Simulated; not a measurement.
# Bi2O9SrTa2, PBE: a self-consistent calculation at fixed positions

Program: an electronic-structure code (development build), plane waves with its own PAW datasets. The cell is strained, with displaced atoms. It was generated, and needn't be a real material.

## Input

Lengths are in Å, energies in eV and positions fractional. Keys for the starting density, mixing and convergence are left out.

```yaml
crystal:
  lattice:
    - [-1.80819694, 2.0354435, 12.2834907]
    - [2.11621964, -1.93708711, 12.31623907]
    - [1.78838643, 1.9172766, -12.26812813]
  atoms:
    - { symbol: Bi, position: [0.19860927, 0.20476665, 0.00031639] }
    - { symbol: Bi, position: [0.80299558, 0.79569524, 0.99860019] }
    - { symbol: O, position: [0.50764791, 0.49340111, 0.00380722] }
    - { symbol: O, position: [0.34712748, 0.34666402, 0.99898267] }
    - { symbol: O, position: [0.65778494, 0.65100227, 0.00837221] }
    - { symbol: Sr, position: [0.99945689, 0.00920424, 0.00914663] }
    - { symbol: O, position: [0.74575944, 0.26426037, 0.51009422] }
    - { symbol: O, position: [0.23911969, 0.75690873, 0.49486019] }
    - { symbol: O, position: [0.5772837, 0.07501163, 0.50237782] }
    - { symbol: O, position: [0.07550557, 0.57418083, 0.50114057] }
    - { symbol: O, position: [0.41968431, 0.91469035, 0.48886111] }
    - { symbol: O, position: [0.92290391, 0.41725672, 0.49152699] }
    - { symbol: Ta, position: [0.41250868, 0.4098864, 0.9941847] }
    - { symbol: Ta, position: [0.57702778, 0.5824658, 0.9877227] }
kpoints:
  mp_grid: { grid: [5, 5, 6], shift: [0.5, 0.5, 0.5] }
magnetization:
  spin_polarized: false
scf:
  occupations: { method: fermi_dirac }
  lower_state_search: "off"
hamiltonian:
  pseudopotentials: { kind: paw }
  xc: pbe
basis:
  ecutwfc: 420
```

## Result

- Free energy: -53315.5661 eV per cell, -3808.2547 eV per atom (its zero depends on the PAW datasets)
- Energy extrapolated to zero smearing: -53315.5541 eV per cell
- Valence electrons: 120
- k-points at the start of the run: 75
- Spin: not polarised

Electrons near each atom are the smooth valence density's integral over a sphere (radii in Å: Bi 1.40, O 0.95, Sr 1.40, Ta 1.40). The spheres may overlap, only waves up to 11 Å⁻¹ are summed, and the values aren't ionic charges.

| Atom | Electrons |
|---|---|
| Bi 1 | 12.58 |
| Bi 2 | 12.56 |
| O 3 | 5.75 |
| O 4 | 5.95 |
| O 5 | 6.05 |
| Sr 6 | 8.08 |
| O 7 | 5.66 |
| O 8 | 5.67 |
| O 9 | 5.82 |
| O 10 | 5.80 |
| O 11 | 5.83 |
| O 12 | 5.80 |
| Ta 13 | 12.82 |
| Ta 14 | 13.02 |

Long-wave Fourier components of the smooth valence density, as the integral over the cell of the density times exp(-iG·r), in electrons:

| h k l | d, Å | Re | Im |
|---|---|---|---|
| 1 1 -1 | 12.297 | 2.06 | 0.51 |
| 2 2 -2 | 6.148 | 4.98 | -0.45 |
| 3 3 -3 | 4.099 | -21.4 | -0.04 |
| 1 0 0 | 3.907 | -12.7 | -0.18 |
| 0 1 -1 | 3.897 | -13.9 | -0.10 |
| 0 1 0 | 3.870 | -13.9 | -0.90 |
| 1 0 -1 | 3.841 | -12.6 | 0.75 |
| 2 1 -1 | 3.572 | -4.10 | 0.40 |
| 1 2 -1 | 3.559 | -3.49 | -0.20 |
| 1 2 -2 | 3.549 | -2.83 | 0.20 |
| 2 1 -2 | 3.491 | -4.46 | 0.84 |
| 2 3 -2 | 3.095 | 27.5 | -0.80 |
| 3 2 -2 | 3.093 | 27.9 | 0.24 |
| 4 4 -4 | 3.074 | -11.5 | 0.23 |

This state isn't known to be the ground state.
